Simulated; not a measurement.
# S4GeCdCu2, a composed functional: a self-consistent calculation at fixed positions

Program: an electronic-structure code (development build), plane waves with its own PAW datasets. The cell is a known structure type with other elements put in, then strained and with its atoms displaced. It was generated, and needn't be a real material.

## Input

Lengths are in Å, energies in eV and positions fractional. Keys for the starting density, mixing and convergence are left out.

```yaml
crystal:
  lattice:
    - [-0.028962, 5.434799, -0.044221]
    - [5.518172, -0.028962, 0.019353]
    - [2.726014, 2.745397, -5.250515]
  atoms:
    - { symbol: S, position: [0.428041, 0.390902, 0.706494] }
    - { symbol: S, position: [0.584105, 0.149203, 0.29519] }
    - { symbol: S, position: [0.828852, 0.870186, 0.695365] }
    - { symbol: S, position: [0.124262, 0.619364, 0.244635] }
    - { symbol: Ge, position: [0.549826, 0.502016, 0.971971] }
    - { symbol: Cd, position: [0.036187, 0.034015, 0.955594] }
    - { symbol: Cu, position: [0.723434, 0.19515, 0.532184] }
    - { symbol: Cu, position: [0.298492, 0.756834, 0.481952] }
kpoints:
  mp_grid: { grid: [4, 4, 4], shift: [0.5, 0.0, 0.5] }
magnetization:
  spin_polarized: false
scf:
  occupations: { method: fermi_dirac }
  lower_state_search: "off"
hamiltonian:
  pseudopotentials: { kind: paw }
  xc: { exchange: r2scan, correlation: pbe }
basis:
  ecutwfc: 500
```

## Result

- Free energy: -29457.0002 eV per cell, -3682.1250 eV per atom (its zero depends on the PAW datasets)
- Energy extrapolated to zero smearing: -29457.0000 eV per cell
- Valence electrons: 96
- k-points at the start of the run: 32
- Spin: not polarised

Electrons near each atom are the smooth valence density's integral over a sphere (radii in Å: S 1.32, Ge 1.40, Cd 1.40, Cu 1.40). The spheres may overlap, only waves up to 11 Å⁻¹ are summed, and the values aren't ionic charges.

| Atom | Electrons |
|---|---|
| S 1 | 5.65 |
| S 2 | 5.63 |
| S 3 | 5.97 |
| S 4 | 5.35 |
| Ge 5 | 13.20 |
| Cd 6 | 18.74 |
| Cu 7 | 19.54 |
| Cu 8 | 18.68 |

Long-wave Fourier components of the smooth valence density, as the integral over the cell of the density times exp(-iG·r), in electrons:

| h k l | d, Å | Re | Im |
|---|---|---|---|
| 0 0 1 | 5.237 | -9.57 | 7.99 |
| 0 1 0 | 4.896 | 10.2 | -2.47 |
| 0 1 1 | 4.868 | 2.35 | 0.14 |
| 1 0 1 | 4.856 | 6.55 | -0.72 |
| 1 0 0 | 4.792 | -5.18 | 1.34 |
| 1 -1 0 | 3.892 | -5.46 | 2.35 |
| 1 1 1 | 3.852 | -4.25 | -7.31 |
| 1 -1 1 | 3.149 | 49.5 | 5.67 |
| 1 1 2 | 3.113 | 54.6 | -7.99 |
| 1 -1 -1 | 3.100 | 50.3 | -23.7 |
| 1 1 0 | 3.093 | 48.2 | 3.95 |
| 0 1 -1 | 2.960 | -7.36 | -6.25 |
| 1 0 2 | 2.959 | 6.60 | 2.52 |
| 0 1 2 | 2.941 | 2.53 | 1.96 |

This state isn't known to be the ground state.
